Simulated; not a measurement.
# Ga4Ni4, r2SCAN: a self-consistent calculation at fixed positions

Program: an electronic-structure code (development build), plane waves with its own PAW datasets. The cell is a known structure type with other elements put in, then strained and with its atoms displaced. It was generated, and needn't be a real material.

## Input

Lengths are in Å, energies in eV and positions fractional. Keys for the starting density, mixing and convergence are left out.

```yaml
crystal:
  lattice:
    - [4.691495, -0.10633, 0.131813]
    - [-0.10633, 4.672242, 0.075394]
    - [0.131813, 0.075394, 4.640297]
  atoms:
    - { symbol: Ga, position: [0.860378, 0.826632, 0.828169] }
    - { symbol: Ga, position: [0.666027, 0.171919, 0.309813] }
    - { symbol: Ga, position: [0.340083, 0.6546, 0.181169] }
    - { symbol: Ga, position: [0.170764, 0.311812, 0.642052] }
    - { symbol: Ni, position: [0.14138, 0.132336, 0.121291] }
    - { symbol: Ni, position: [0.364604, 0.878301, 0.625652] }
    - { symbol: Ni, position: [0.659213, 0.37184, 0.861342] }
    - { symbol: Ni, position: [0.876443, 0.64712, 0.363159] }
kpoints:
  mp_grid: { grid: [4, 4, 4], shift: [0.0, 0.0, 0.5] }
magnetization:
  spin_polarized: false
scf:
  occupations: { method: fermi_dirac }
  lower_state_search: "off"
hamiltonian:
  pseudopotentials: { kind: paw }
  xc: r2scan
basis:
  ecutwfc: 500
```

## Result

- Free energy: -38544.7699 eV per cell, -4818.0962 eV per atom (its zero depends on the PAW datasets)
- Energy extrapolated to zero smearing: -38544.7254 eV per cell
- Valence electrons: 124
- k-points at the start of the run: 32
- Spin: not polarised

Electrons near each atom are the smooth valence density's integral over a sphere (radii in Å: Ga 1.40, Ni 1.38). The spheres may overlap, only waves up to 11 Å⁻¹ are summed, and the values aren't ionic charges.

| Atom | Electrons |
|---|---|
| Ga 1 | 12.42 |
| Ga 2 | 12.41 |
| Ga 3 | 12.38 |
| Ga 4 | 12.42 |
| Ni 5 | 17.90 |
| Ni 6 | 17.90 |
| Ni 7 | 17.87 |
| Ni 8 | 17.90 |

Long-wave Fourier components of the smooth valence density, as its integral over the cell times exp(-iG·r), in electrons:

| h k l | d, Å | Re | Im |
|---|---|---|---|
| 1 0 0 | 4.682 | 3.16 | -0.74 |
| 0 1 0 | 4.667 | 1.51 | -0.56 |
| 0 0 1 | 4.633 | -0.96 | -1.51 |
| 1 0 1 | 3.392 | -0.05 | -5.38 |
| 1 -1 0 | 3.385 | 0.62 | -16.5 |
| 0 1 1 | 3.346 | 0.32 | -11.4 |
| 0 1 -1 | 3.233 | -1.58 | -14.1 |
| 1 1 0 | 3.231 | -0.23 | -12.7 |
| 1 0 -1 | 3.202 | 2.38 | 11.4 |
| 1 -1 1 | 2.755 | 21.4 | 0.00 |
| 1 1 1 | 2.732 | 25.2 | -1.69 |
| 1 -1 -1 | 2.712 | 14.2 | -2.13 |
| 1 1 -1 | 2.574 | 15.5 | -0.85 |
| 2 0 0 | 2.341 | -21.4 | 2.61 |

This state isn't known to be the ground state.
